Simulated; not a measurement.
# Ag4Na2, PBEsol: a self-consistent calculation at fixed positions

Program: an electronic-structure code (development build), plane waves with its own PAW datasets. The cell is strained, with displaced atoms. It was generated, and needn't be a real material.

## Input

Lengths are in Å, energies in eV and positions fractional. Keys for the starting density, mixing and convergence are left out.

```yaml
crystal:
  lattice:
    - [0.120897, 3.875455, 3.823231]
    - [3.970979, 0.027666, 3.916462]
    - [3.962315, 3.960022, 0.03633]
  atoms:
    - { symbol: Ag, position: [0.598923, 0.59478, 0.668909] }
    - { symbol: Ag, position: [0.111046, 0.646607, 0.647252] }
    - { symbol: Ag, position: [0.590296, 0.638135, 0.154514] }
    - { symbol: Ag, position: [0.594644, 0.166008, 0.606237] }
    - { symbol: Na, position: [0.077966, 0.873013, 0.002823] }
    - { symbol: Na, position: [0.223298, 0.244758, 0.278715] }
kpoints:
  mp_grid: { grid: [4, 4, 4], shift: [0.5, 0.0, 0.0] }
magnetization:
  spin_polarized: false
scf:
  occupations: { method: fermi_dirac }
  lower_state_search: "off"
hamiltonian:
  pseudopotentials: { kind: paw }
  xc: pbesol
basis:
  ecutwfc: 420
```

## Result

- Free energy: -33040.1088 eV per cell, -5506.6848 eV per atom (its zero depends on the PAW datasets)
- Energy extrapolated to zero smearing: -33040.0787 eV per cell
- Valence electrons: 94
- k-points at the start of the run: 32
- Spin: not polarised

Electrons near each atom are the smooth valence density's integral over a sphere (radii in Å: Ag 1.40, Na 1.40). The spheres may overlap, only waves up to 11 Å⁻¹ are summed, and the values aren't ionic charges.

| Atom | Electrons |
|---|---|
| Ag 1 | 18.18 |
| Ag 2 | 18.23 |
| Ag 3 | 18.20 |
| Ag 4 | 18.18 |
| Na 5 | 8.44 |
| Na 6 | 8.34 |

Long-wave Fourier components of the smooth valence density, as its integral over the cell times exp(-iG·r), in electrons:

| h k l | d, Å | Re | Im |
|---|---|---|---|
| 1 1 1 | 4.558 | -17.9 | -9.32 |
| 0 1 0 | 4.517 | -19.1 | 17.6 |
| 0 0 1 | 4.502 | -14.3 | 15.4 |
| 1 0 0 | 4.373 | -18.7 | 5.06 |
| 0 1 1 | 3.903 | -1.39 | 6.15 |
| 1 0 1 | 3.902 | 2.20 | -2.70 |
| 1 1 0 | 3.850 | 8.58 | 1.75 |
| 1 1 2 | 2.801 | 12.3 | 3.98 |
| 1 2 1 | 2.788 | 9.37 | 0.00 |
| 0 1 -1 | 2.762 | 10.3 | 14.5 |
| 1 -1 0 | 2.720 | 9.01 | -9.70 |
| 2 1 1 | 2.720 | 12.4 | 3.04 |
| 1 0 -1 | 2.696 | 11.7 | -2.09 |
| 1 2 2 | 2.389 | 17.3 | -15.4 |

This state isn't known to be the ground state.
